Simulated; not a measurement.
# GaHGeCa, a composed functional: a self-consistent calculation at fixed positions

Program: an electronic-structure code (development build), plane waves with its own PAW datasets. The cell is strained, with displaced atoms. It was generated, and needn't be a real material.

## Input

Lengths are in Å, energies in eV and positions fractional. Keys for the starting density, mixing and convergence are left out.

```yaml
crystal:
  lattice:
    - [2.103252, 3.629821, -0.025679]
    - [-2.086144, 3.619944, -0.030868]
    - [0.005999, -0.037749, 4.917432]
  atoms:
    - { symbol: Ga, position: [0.690141, 0.671897, 0.56027] }
    - { symbol: H, position: [0.68008, 0.681082, 0.928039] }
    - { symbol: Ge, position: [0.328523, 0.34306, 0.399587] }
    - { symbol: Ca, position: [0.019253, 0.992734, 0.998769] }
kpoints:
  mp_grid: { grid: [5, 5, 4], shift: [0.5, 0.0, 0.0] }
magnetization:
  spin_polarized: false
scf:
  occupations: { method: gaussian, width: 0.0351 }
  lower_state_search: "off"
hamiltonian:
  pseudopotentials: { kind: paw }
  xc:
    exchange: { pbe: { weight: 1.0, kappa: 1.027, mu: 0.1452 } }
    correlation: pbesol
basis:
  ecutwfc: 420
```

## Result

- Free energy: -9839.0978 eV per cell, -2459.7744 eV per atom (its zero depends on the PAW datasets)
- Energy extrapolated to zero smearing: -9839.0978 eV per cell
- Valence electrons: 38
- k-points at the start of the run: 51
- Spin: not polarised

Electrons near each atom are the smooth valence density's integral over a sphere (radii in Å: Ga 1.40, H 0.66, Ge 1.40, Ca 1.40). The spheres may overlap, only waves up to 11 Å⁻¹ are summed, and the values aren't ionic charges.

| Atom | Electrons |
|---|---|
| Ga 1 | 12.18 |
| H 2 | 0.65 |
| Ge 3 | 13.04 |
| Ca 4 | 8.41 |

Long-wave Fourier components of the smooth valence density, as its integral over the cell times exp(-iG·r), in electrons:

| h k l | d, Å | Re | Im |
|---|---|---|---|
| 0 0 1 | 4.917 | -11.6 | -2.55 |
| 1 0 0 | 3.635 | -2.74 | -0.27 |
| 1 1 0 | 3.624 | -5.67 | 0.79 |
| 0 1 0 | 3.620 | -4.57 | 0.84 |
| 1 1 -1 | 2.939 | 6.36 | -1.70 |
| 1 0 -1 | 2.931 | 20.2 | -2.43 |
| 0 1 -1 | 2.929 | 21.3 | -1.58 |
| 1 0 1 | 2.915 | 3.51 | 0.31 |
| 0 1 1 | 2.901 | 5.41 | 1.36 |
| 1 1 1 | 2.896 | 21.6 | -0.93 |
| 0 0 2 | 2.458 | 13.5 | 3.08 |
| 2 1 0 | 2.097 | 18.5 | -3.18 |
| 1 -1 0 | 2.095 | 18.9 | -0.76 |
| 1 2 0 | 2.089 | 18.7 | -2.44 |

This state isn't known to be the ground state.
